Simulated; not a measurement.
# Sb2V2Ca, r2SCAN: a self-consistent calculation at fixed positions

Program: an electronic-structure code (development build), plane waves with its own PAW datasets. The cell is a known structure type with other elements put in, at an estimated volume. It was generated, and needn't be a real material.

## Input

Lengths are in Å, energies in eV and positions fractional. Keys for the starting density, mixing and convergence are left out.

```yaml
crystal:
  lattice:
    - [4.33488066, 0.0, 0.0]
    - [-2.16744033, 3.75411993, 0.0]
    - [0.0, 0.0, 7.09218508]
  atoms:
    - { symbol: Sb, position: [0.3333, 0.6667, 0.2382], spin: 0.0 }
    - { symbol: Sb, position: [0.6667, 0.3333, 0.7618], spin: 0.0 }
    - { symbol: V, position: [0.3333, 0.6667, 0.6331], spin: 2.0 }
    - { symbol: V, position: [0.6667, 0.3333, 0.3669], spin: -2.0 }
    - { symbol: Ca, position: [0.0, 0.0, 0.0], spin: 0.0 }
kpoints:
  mp_grid: { grid: [5, 5, 3], shift: [0.0, 0.0, 0.0] }
magnetization:
  spin_polarized: true
  magnetic_field: 50.37
scf:
  occupations: { method: tetrahedron }
hamiltonian:
  pseudopotentials: { kind: paw }
  xc: r2scan
basis:
  ecutwfc: 500
```

## Result

- Free energy: -20655.6794 eV per cell, -4131.1359 eV per atom (its zero depends on the PAW datasets)
- Valence electrons: 66
- k-points at the start of the run: 24
- Spin: collinear
- Total spin moment of the cell: about 0.1 μB

Electrons near each atom are the smooth valence density's integral over a sphere (radii in Å: Sb 1.40, V 1.40, Ca 1.40). The spheres may overlap, only waves up to 11 Å⁻¹ are summed, and the values aren't ionic charges. The spin moments are the program's own, from other spheres that don't overlap.

| Atom | Electrons | Spin moment, μB |
|---|---|---|
| Sb 1 | 13.46 | 0.07 |
| Sb 2 | 13.46 | -0.07 |
| V 3 | 12.01 | 2.27 |
| V 4 | 12.00 | -2.24 |
| Ca 5 | 8.55 | 0.00 |

Long-wave Fourier components of the smooth valence density, as its integral over the cell times exp(-iG·r), in electrons:

| h k l | d, Å | Re | Im |
|---|---|---|---|
| 0 0 1 | 7.092 | -5.14 | 0.00 |
| 0 1 0 | 3.754 | -13.5 | 0.00 |
| 1 0 0 | 3.754 | -13.5 | 0.00 |
| 1 -1 0 | 3.754 | -13.5 | 0.00 |
| 0 0 2 | 3.546 | -15.6 | 0.00 |
| 0 1 1 | 3.318 | 16.5 | 0.00 |
| 0 1 -1 | 3.318 | 6.05 | 0.00 |
| 1 0 1 | 3.318 | 6.05 | 0.00 |
| 1 0 -1 | 3.318 | 16.5 | 0.00 |
| 1 -1 1 | 3.318 | 16.5 | 0.00 |
| 1 -1 -1 | 3.318 | 6.05 | 0.00 |
| 0 1 2 | 2.578 | 28.0 | 0.00 |
| 0 1 -2 | 2.578 | -1.40 | 0.00 |
| 1 0 2 | 2.578 | -1.40 | 0.00 |

This state isn't known to be the ground state.
